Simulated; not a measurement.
# Ca2H2Ge2, Hartree-Fock: a self-consistent calculation at fixed positions

Program: an electronic-structure code (development build), plane waves with its own PAW datasets. The cell is a known structure type with other elements put in, then strained and with its atoms displaced. It was generated, and needn't be a real material.

## Input

Lengths are in Å, energies in eV and positions fractional. Keys for the starting density, mixing and convergence are left out.

```yaml
crystal:
  lattice:
    - [3.601459, 0.03014, 0.012168]
    - [0.03014, 3.644231, 0.048515]
    - [0.024952, 0.099482, 7.261592]
  atoms:
    - { symbol: Ca, position: [0.995795, 0.509096, 0.17203] }
    - { symbol: Ca, position: [0.528798, 0.006071, 0.81699] }
    - { symbol: H, position: [0.997383, 0.98874, 0.017999] }
    - { symbol: H, position: [0.445838, 0.449322, 0.971461] }
    - { symbol: Ge, position: [0.973685, 0.536326, 0.646578] }
    - { symbol: Ge, position: [0.452842, 0.069556, 0.357345] }
kpoints:
  mp_grid: { grid: [4, 3, 2], shift: [0, 0, 0] }
magnetization:
  spin_polarized: false
scf:
  occupations: { method: methfessel_paxton, width: 0.0215 }
hamiltonian:
  pseudopotentials: { kind: paw }
  xc: hf
basis:
  ecutwfc: 420
```

## Result

The hybrid ran on the mesh above. Its free energy and density were then corrected to a 5×5×3 mesh, by adding the change that a PBE run showed between the two meshes.

- Free energy: -12138.8100 eV per cell, -2023.1350 eV per atom (its zero depends on the PAW datasets)
- Valence electrons: 50
- k-points at the start of the run: 14
- Spin: not polarised

Electrons near each atom are the smooth valence density's integral over a sphere (radii in Å: Ca 1.40, H 0.66, Ge 1.40). The spheres may overlap, only waves up to 11 Å⁻¹ are summed, and the values aren't ionic charges.

| Atom | Electrons |
|---|---|
| Ca 1 | 8.59 |
| Ca 2 | 8.61 |
| H 3 | 0.74 |
| H 4 | 0.74 |
| Ge 5 | 12.66 |
| Ge 6 | 12.64 |

Long-wave Fourier components of the smooth valence density, as its integral over the cell times exp(-iG·r), in electrons:

| h k l | d, Å | Re | Im |
|---|---|---|---|
| 0 0 1 | 7.260 | -6.27 | 0.53 |
| 0 1 0 | 3.643 | -0.68 | -2.23 |
| 0 0 2 | 3.630 | -11.5 | -0.30 |
| 1 0 0 | 3.601 | 0.47 | -0.33 |
| 0 1 1 | 3.292 | -4.68 | -3.20 |
| 1 0 1 | 3.234 | -3.93 | 5.72 |
| 0 1 -1 | 3.221 | 4.48 | 5.46 |
| 1 0 -1 | 3.218 | 4.85 | -3.59 |
| 0 1 2 | 2.607 | 6.14 | 23.5 |
| 1 1 0 | 2.582 | -25.4 | 3.48 |
| 1 0 2 | 2.565 | 3.60 | -25.1 |
| 1 0 -2 | 2.548 | -3.43 | 23.7 |
| 1 -1 0 | 2.540 | -22.3 | -8.81 |
| 0 1 -2 | 2.537 | -5.88 | -22.7 |

This state isn't known to be the ground state.
